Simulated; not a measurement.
# Si4Hf4, RPBE: a self-consistent calculation at fixed positions

Program: an electronic-structure code (development build), plane waves with its own PAW datasets. The cell is strained, with displaced atoms. It was generated, and needn't be a real material.

## Input

Lengths are in Å, energies in eV and positions fractional. Keys for the starting density, mixing and convergence are left out.

```yaml
crystal:
  lattice:
    - [6.600783, 0.026948, -0.062427]
    - [0.014755, 3.804057, -0.04969]
    - [-0.04733, -0.068805, 5.140093]
  atoms:
    - { symbol: Si, position: [0.040417, 0.332257, 0.658251] }
    - { symbol: Si, position: [0.48264, 0.710347, 0.102474] }
    - { symbol: Si, position: [0.541807, 0.314953, 0.845329] }
    - { symbol: Si, position: [0.999659, 0.683755, 0.384946] }
    - { symbol: Hf, position: [0.163117, 0.263762, 0.077048] }
    - { symbol: Hf, position: [0.327606, 0.666794, 0.661207] }
    - { symbol: Hf, position: [0.711552, 0.270549, 0.388316] }
    - { symbol: Hf, position: [0.808915, 0.720657, 0.92471] }
kpoints:
  mp_grid: { grid: [3, 5, 4], shift: [0.0, 0.5, 0.0] }
magnetization:
  spin_polarized: false
scf:
  occupations: { method: cold, width: 0.0209 }
  lower_state_search: "off"
hamiltonian:
  pseudopotentials: { kind: paw }
  xc: rpbe
basis:
  ecutwfc: 420
```

## Result

- Free energy: -65487.9948 eV per cell, -8185.9993 eV per atom (its zero depends on the PAW datasets)
- Energy extrapolated to zero smearing: -65487.9946 eV per cell
- Valence electrons: 120
- k-points at the start of the run: 31
- Spin: not polarised

Electrons near each atom are the smooth valence density's integral over a sphere (radii in Å: Si 1.40, Hf 1.40). The spheres may overlap, only waves up to 11 Å⁻¹ are summed, and the values aren't ionic charges.

| Atom | Electrons |
|---|---|
| Si 1 | 4.58 |
| Si 2 | 4.24 |
| Si 3 | 4.61 |
| Si 4 | 4.26 |
| Hf 5 | 24.36 |
| Hf 6 | 24.68 |
| Hf 7 | 24.23 |
| Hf 8 | 24.48 |

Long-wave Fourier components of the smooth valence density, as its integral over the cell times exp(-iG·r), in electrons:

| h k l | d, Å | Re | Im |
|---|---|---|---|
| 1 0 0 | 6.600 | 4.12 | 3.59 |
| 0 0 1 | 5.138 | 11.0 | 5.47 |
| 1 0 -1 | 4.091 | 8.19 | 3.06 |
| 1 0 1 | 4.018 | 30.8 | -10.4 |
| 0 1 0 | 3.803 | -21.2 | -2.54 |
| 1 1 0 | 3.306 | 1.91 | -2.02 |
| 2 0 0 | 3.300 | -43.6 | 1.69 |
| 1 -1 0 | 3.284 | 3.06 | 10.3 |
| 0 1 -1 | 3.096 | 39.8 | 12.7 |
| 0 1 1 | 3.019 | -34.6 | -2.01 |
| 1 1 -1 | 2.822 | -43.9 | -9.18 |
| 2 0 -1 | 2.800 | 26.1 | -4.10 |
| 1 -1 1 | 2.784 | 34.1 | 1.30 |
| 2 0 1 | 2.753 | -28.8 | -4.57 |

This state isn't known to be the ground state.
